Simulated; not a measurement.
# Ge4Ag4Ba2, a composed functional: a self-consistent calculation at fixed positions

Program: an electronic-structure code (development build), plane waves with its own PAW datasets. The cell is strained, with displaced atoms. It was generated, and needn't be a real material.

## Input

Lengths are in Å, energies in eV and positions fractional. Keys for the starting density, mixing and convergence are left out.

```yaml
crystal:
  lattice:
    - [-2.263132, 2.256718, 5.272562]
    - [4.455988, -0.046809, -0.010054]
    - [2.169513, 6.614349, -5.245919]
  atoms:
    - { symbol: Ge, position: [0.091769, 0.385403, 0.328306] }
    - { symbol: Ge, position: [0.573003, 0.381066, 0.807597] }
    - { symbol: Ge, position: [0.451998, 0.585622, 0.204073] }
    - { symbol: Ge, position: [0.896276, 0.622266, 0.674824] }
    - { symbol: Ag, position: [0.120232, 0.274344, 0.62324] }
    - { symbol: Ag, position: [0.632349, 0.27561, 0.134344] }
    - { symbol: Ag, position: [0.375929, 0.748417, 0.859756] }
    - { symbol: Ag, position: [0.868164, 0.767381, 0.381109] }
    - { symbol: Ba, position: [0.001116, 0.990967, 0.010617] }
    - { symbol: Ba, position: [0.495481, 0.987899, 0.52851] }
kpoints:
  mp_grid: { grid: [3, 5, 3], shift: [0.0, 0.5, 0.5] }
magnetization:
  spin_polarized: false
scf:
  occupations: { method: gaussian, width: 0.0154 }
  lower_state_search: "off"
hamiltonian:
  pseudopotentials: { kind: paw }
  xc:
    exchange: { pbe: { weight: 1.0, kappa: 0.966, mu: 0.1163 } }
    correlation: lyp
basis:
  ecutwfc: 420
```

## Result

- Free energy: -58680.2111 eV per cell, -5868.0211 eV per atom (its zero depends on the PAW datasets)
- Energy extrapolated to zero smearing: -58680.2106 eV per cell
- Valence electrons: 152
- k-points at the start of the run: 23
- Spin: not polarised

Electrons near each atom are the smooth valence density's integral over a sphere (radii in Å: Ge 1.40, Ag 1.40, Ba 1.40). The spheres may overlap, only waves up to 11 Å⁻¹ are summed, and the values aren't ionic charges.

| Atom | Electrons |
|---|---|
| Ge 1 | 13.10 |
| Ge 2 | 13.17 |
| Ge 3 | 13.15 |
| Ge 4 | 13.16 |
| Ag 5 | 18.30 |
| Ag 6 | 18.23 |
| Ag 7 | 18.22 |
| Ag 8 | 18.34 |
| Ba 9 | 7.41 |
| Ba 10 | 7.52 |

Long-wave Fourier components of the smooth valence density, as its integral over the cell times exp(-iG·r), in electrons:

| h k l | d, Å | Re | Im |
|---|---|---|---|
| 0 0 1 | 8.156 | -6.35 | 1.55 |
| 1 0 0 | 5.518 | -2.43 | 3.76 |
| 1 0 -1 | 5.261 | -47.7 | 1.74 |
| 1 -1 -1 | 4.109 | -16.8 | 1.67 |
| 0 1 0 | 4.096 | -27.0 | -0.49 |
| 1 0 1 | 4.095 | -21.4 | -0.13 |
| 0 0 2 | 4.078 | -23.5 | -1.26 |
| 1 -1 0 | 3.949 | 7.48 | 0.00 |
| 0 1 1 | 3.879 | -2.17 | -0.50 |
| 1 0 -2 | 3.794 | 4.90 | -0.01 |
| 0 1 -1 | 3.475 | 3.57 | -2.91 |
| 1 -1 -2 | 3.442 | 4.91 | -0.67 |
| 1 -1 1 | 3.177 | -6.45 | -10.4 |
| 0 1 2 | 3.111 | -4.59 | 3.56 |

This state isn't known to be the ground state.
